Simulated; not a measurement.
# InMg3, a composed functional: a self-consistent calculation at fixed positions

Program: an electronic-structure code (development build), plane waves with its own PAW datasets. The cell is a known structure type with other elements put in, at an estimated volume. It was generated, and needn't be a real material.

## Input

Lengths are in Å, energies in eV and positions fractional. Keys for the starting density, mixing and convergence are left out.

```yaml
crystal:
  lattice:
    - [0.0, 4.704713, 0.0]
    - [4.704713, 0.0, 0.0]
    - [2.352357, 2.352357, -4.558191]
  atoms:
    - { symbol: In, position: [0.0, 0.0, 0.0] }
    - { symbol: Mg, position: [0.5, 0.5, 0.0] }
    - { symbol: Mg, position: [0.25, 0.75, 0.5] }
    - { symbol: Mg, position: [0.75, 0.25, 0.5] }
kpoints:
  mp_grid: { grid: [4, 4, 4], shift: [0.0, 0.0, 0.5] }
magnetization:
  spin_polarized: false
scf:
  occupations: { method: fermi_dirac }
  lower_state_search: "off"
hamiltonian:
  pseudopotentials: { kind: paw }
  xc: { exchange: r2scan, correlation: pbe }
basis:
  ecutwfc: 500
```

## Result

- Free energy: -11390.7029 eV per cell, -2847.6757 eV per atom (its zero depends on the PAW datasets)
- Energy extrapolated to zero smearing: -11390.6689 eV per cell
- Valence electrons: 43
- k-points at the start of the run: 11
- Spin: not polarised

Electrons near each atom are the smooth valence density's integral over a sphere (radii in Å: In 1.40, Mg 1.40). The spheres may overlap, only waves up to 11 Å⁻¹ are summed, and the values aren't ionic charges.

| Atom | Electrons |
|---|---|
| In 1 | 11.36 |
| Mg 2 | 8.77 |
| Mg 3 | 8.74 |
| Mg 4 | 8.74 |

Long-wave Fourier components of the smooth valence density, as the integral over the cell of the density times exp(-iG·r), in electrons:

| h k l | d, Å | Re | Im |
|---|---|---|---|
| 0 0 1 | 4.558 | 1.74 | 0.00 |
| 0 1 1 | 4.181 | 1.52 | 0.00 |
| 1 0 1 | 4.181 | 1.52 | 0.00 |
| 0 1 0 | 4.181 | 1.52 | 0.00 |
| 1 0 0 | 4.181 | 1.52 | 0.00 |
| 1 1 1 | 3.327 | 0.92 | 0.00 |
| 1 -1 0 | 3.327 | 0.92 | 0.00 |
| 1 1 2 | 2.687 | 26.8 | 0.00 |
| 1 1 0 | 2.687 | 26.8 | 0.00 |
| 1 -1 1 | 2.687 | 26.8 | 0.00 |
| 1 -1 -1 | 2.687 | 26.8 | 0.00 |
| 0 1 2 | 2.553 | -0.09 | 0.00 |
| 1 0 2 | 2.553 | -0.09 | 0.00 |
| 0 1 -1 | 2.553 | -0.09 | 0.00 |

This state isn't known to be the ground state.
